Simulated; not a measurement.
# In3Dy3Pt3, PBE: a self-consistent calculation at fixed positions

Program: an electronic-structure code (development build), plane waves with its own PAW datasets. The cell is strained, with displaced atoms. It was generated, and needn't be a real material.

## Input

Lengths are in Å, energies in eV and positions fractional. Keys for the starting density, mixing and convergence are left out.

```yaml
crystal:
  lattice:
    - [3.740205, 6.45867, -0.006334]
    - [-3.744212, 6.460983, -0.024354]
    - [0.009152, -0.008999, 3.812922]
  atoms:
    - { symbol: In, position: [0.253409, 0.749865, 0.955952] }
    - { symbol: In, position: [0.753747, 0.987158, 0.036258] }
    - { symbol: In, position: [0.998422, 0.24811, 0.001318] }
    - { symbol: Dy, position: [0.592031, 0.422061, 0.486697] }
    - { symbol: Dy, position: [0.420062, 0.000826, 0.47462] }
    - { symbol: Dy, position: [0.993586, 0.585482, 0.476802] }
    - { symbol: Pt, position: [0.307734, 0.348656, 0.99063] }
    - { symbol: Pt, position: [0.671054, 0.680966, 0.993278] }
    - { symbol: Pt, position: [0.993217, 0.004603, 0.485377] }
kpoints:
  mp_grid: { grid: [3, 3, 5], shift: [0.5, 0.0, 0.0] }
magnetization:
  spin_polarized: false
scf:
  occupations: { method: fermi_dirac }
  lower_state_search: "off"
hamiltonian:
  pseudopotentials: { kind: paw }
  xc: pbe
basis:
  ecutwfc: 420
```

## Result

- Free energy: -86175.4953 eV per cell, -9575.0550 eV per atom (its zero depends on the PAW datasets)
- Energy extrapolated to zero smearing: -86174.3653 eV per cell
- Valence electrons: 153
- k-points at the start of the run: 23
- Spin: not polarised

Electrons near each atom are the smooth valence density's integral over a sphere (radii in Å: In 1.40, Dy 1.40, Pt 1.40). The spheres may overlap, only waves up to 11 Å⁻¹ are summed, and the values aren't ionic charges.

| Atom | Electrons |
|---|---|
| In 1 | 11.68 |
| In 2 | 11.77 |
| In 3 | 11.73 |
| Dy 4 | 17.96 |
| Dy 5 | 18.01 |
| Dy 6 | 18.06 |
| Pt 7 | 17.07 |
| Pt 8 | 17.14 |
| Pt 9 | 17.26 |

Long-wave Fourier components of the smooth valence density, as the integral over the cell of the density times exp(-iG·r), in electrons:

| h k l | d, Å | Re | Im |
|---|---|---|---|
| 0 1 0 | 6.478 | -1.77 | 2.60 |
| 1 0 0 | 6.474 | 1.39 | 1.77 |
| 1 1 0 | 6.460 | -5.07 | -1.11 |
| 0 0 1 | 3.813 | -3.88 | -5.24 |
| 1 -1 0 | 3.742 | 12.4 | -4.62 |
| 1 2 0 | 3.734 | 9.71 | -10.8 |
| 2 1 0 | 3.732 | 12.6 | 11.2 |
| 0 1 -1 | 3.295 | -3.98 | 4.35 |
| 1 1 -1 | 3.290 | -9.27 | -2.08 |
| 1 0 1 | 3.288 | 0.19 | -3.32 |
| 1 0 -1 | 3.283 | -7.82 | -1.58 |
| 1 1 1 | 3.277 | -6.29 | 4.03 |
| 0 1 1 | 3.277 | -7.16 | -1.67 |
| 0 2 0 | 3.239 | 19.3 | 1.74 |

This state isn't known to be the ground state. Spin polarisation was switched off, and a magnetic state may lie much lower.
